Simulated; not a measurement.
# O8Be6Sr2, PBE: a self-consistent calculation at fixed positions

Program: an electronic-structure code (development build), plane waves with its own PAW datasets. The cell is a slab in vacuum. It was generated, and needn't be a real material.

## Input

Lengths are in Å, energies in eV and positions fractional. Keys for the starting density, mixing and convergence are left out.

```yaml
crystal:
  lattice:
    - [4.692644, 0.0, 0.0]
    - [0.003523, 9.118741, 0.0]
    - [0.0, 0.0, 18.04617379]
  atoms:
    - { symbol: O, position: [0.741061, 0.248922, 0.57774686] }
    - { symbol: O, position: [0.744675, 0.747053, 0.42670251] }
    - { symbol: Be, position: [0.260602, 0.997849, 0.49938143] }
    - { symbol: Be, position: [0.254989, 0.497719, 0.4999211] }
    - { symbol: O, position: [0.58148, 0.002388, 0.50219452] }
    - { symbol: O, position: [0.110078, 0.499971, 0.57740409] }
    - { symbol: O, position: [0.089309, 0.001021, 0.42449208] }
    - { symbol: O, position: [0.585053, 0.501762, 0.50925608] }
    - { symbol: O, position: [0.094488, 0.994631, 0.57735635] }
    - { symbol: O, position: [0.093277, 0.49716, 0.42305736] }
    - { symbol: Sr, position: [0.749875, 0.24788, 0.4204783] }
    - { symbol: Sr, position: [0.74441, 0.751347, 0.5795217] }
    - { symbol: Be, position: [0.745141, 0.582707, 0.42842829] }
    - { symbol: Be, position: [0.757492, 0.923949, 0.42989152] }
    - { symbol: Be, position: [0.743556, 0.079217, 0.57308931] }
    - { symbol: Be, position: [0.777105, 0.433665, 0.57701292] }
kpoints:
  mp_grid: { grid: [4, 2, 1], shift: [0.5, 0.0, 0.0] }
magnetization:
  spin_polarized: false
scf:
  occupations: { method: fermi_dirac }
hamiltonian:
  pseudopotentials: { kind: paw }
  xc: pbe
basis:
  ecutwfc: 420
efield:
  axis: 3
  dipole_correction: true
```

## Result

- Free energy: -12197.4960 eV per cell, -762.3435 eV per atom (its zero depends on the PAW datasets)
- Energy extrapolated to zero smearing: -12197.4958 eV per cell
- Valence electrons: 80
- k-points at the start of the run: 4
- Spin: not polarised

Electrons near each atom are the smooth valence density's integral over a sphere (radii in Å: O 0.95, Be 1.31, Sr 1.40). The spheres may overlap, only waves up to 11 Å⁻¹ are summed, and the values aren't ionic charges.

| Atom | Electrons |
|---|---|
| O 1 | 5.70 |
| O 2 | 5.76 |
| Be 3 | 4.51 |
| Be 4 | 4.46 |
| O 5 | 5.86 |
| O 6 | 5.70 |
| O 7 | 5.69 |
| O 8 | 5.81 |
| O 9 | 5.64 |
| O 10 | 5.65 |
| Sr 11 | 7.94 |
| Sr 12 | 7.96 |
| Be 13 | 3.28 |
| Be 14 | 3.24 |
| Be 15 | 3.43 |
| Be 16 | 3.27 |

Long-wave Fourier components of the smooth valence density, as its integral over the cell times exp(-iG·r), in electrons:

| h k l | d, Å | Re | Im |
|---|---|---|---|
| 0 0 1 | 18.046 | -71.6 | 0.78 |
| 0 1 0 | 9.119 | 0.09 | 0.12 |
| 0 0 2 | 9.023 | 49.3 | -1.30 |
| 0 1 1 | 8.139 | -1.26 | -0.41 |
| 0 1 -1 | 8.139 | 1.01 | 0.00 |
| 0 1 2 | 6.414 | 1.83 | 0.82 |
| 0 1 -2 | 6.414 | -1.41 | -0.06 |
| 0 0 3 | 6.015 | -20.9 | 1.44 |
| 0 1 3 | 5.021 | -1.50 | -1.25 |
| 0 1 -3 | 5.021 | 0.89 | 0.15 |
| 1 0 0 | 4.693 | 8.55 | 18.9 |
| 0 2 0 | 4.559 | 13.0 | -0.23 |
| 1 0 1 | 4.542 | -6.36 | -17.6 |
| 1 0 -1 | 4.542 | -6.29 | -16.4 |

This state isn't known to be the ground state.
